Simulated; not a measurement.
# ISr2W, r2SCAN +U: a self-consistent calculation at fixed positions

Program: an electronic-structure code (development build), plane waves with its own PAW datasets. The cell is disordered. It was generated, and needn't be a real material.

## Input

Lengths are in Å, energies in eV and positions fractional. Keys for the starting density, mixing and convergence are left out.

```yaml
crystal:
  lattice:
    - [5.18289, 0.945525, -0.124707]
    - [-0.756379, 4.875757, 0.227261]
    - [0.182515, -0.580151, 4.83583]
  atoms:
    - { symbol: I, position: [0.477328, 0.020978, 0.619767] }
    - { symbol: Sr, position: [0.984613, 0.581171, 0.59111] }
    - { symbol: Sr, position: [0.853565, 0.053982, 0.122842] }
    - { symbol: W, position: [0.471219, 0.554625, 0.998427] }
kpoints:
  mp_grid: { grid: [4, 4, 4], shift: [0.0, 0.0, 0.0] }
magnetization:
  spin_polarized: false
scf:
  occupations: { method: fermi_dirac }
  lower_state_search: "off"
hamiltonian:
  pseudopotentials: { kind: paw }
  xc: r2scan
  hubbard:
    projectors: all-electron-ortho-atomic
    sites: [{ species: W, l: d, u_eff: 2.59 }]
basis:
  ecutwfc: 500
```

## Result

- Free energy: -25029.2417 eV per cell, -6257.3104 eV per atom (its zero depends on the PAW datasets)
- Energy extrapolated to zero smearing: -25029.2053 eV per cell
- Valence electrons: 51
- k-points at the start of the run: 36
- Spin: not polarised

Electrons near each atom are the smooth valence density's integral over a sphere (radii in Å: I 1.40, Sr 1.40, W 1.40). The spheres may overlap, only waves up to 11 Å⁻¹ are summed, and the values aren't ionic charges.

| Atom | Electrons |
|---|---|
| I 1 | 15.13 |
| Sr 2 | 8.09 |
| Sr 3 | 8.14 |
| W 4 | 12.20 |

Eigenvalues of the Hubbard occupation matrices (for one spin):

- W 4 5d: 0.08 0.12 0.86 0.86 0.89

Long-wave Fourier components of the smooth valence density, as its integral over the cell times exp(-iG·r), in electrons:

| h k l | d, Å | Re | Im |
|---|---|---|---|
| 1 0 0 | 5.268 | -13.2 | 2.62 |
| 0 1 0 | 4.923 | 3.60 | 3.07 |
| 0 0 1 | 4.859 | 0.22 | 8.28 |
| 1 1 0 | 3.642 | -3.40 | 3.78 |
| 0 1 -1 | 3.600 | -7.20 | -0.99 |
| 1 0 -1 | 3.583 | -6.41 | 9.75 |
| 1 0 1 | 3.561 | 1.53 | -4.94 |
| 1 -1 0 | 3.553 | -6.41 | 3.32 |
| 0 1 1 | 3.332 | -10.0 | 1.99 |
| 1 1 -1 | 3.004 | 20.1 | 10.8 |
| 1 -1 1 | 2.942 | 23.4 | 1.40 |
| 1 1 1 | 2.832 | 20.4 | -11.9 |
| 1 -1 -1 | 2.800 | 10.5 | 19.1 |
| 2 0 0 | 2.634 | 16.8 | 9.02 |

This state isn't known to be the ground state.
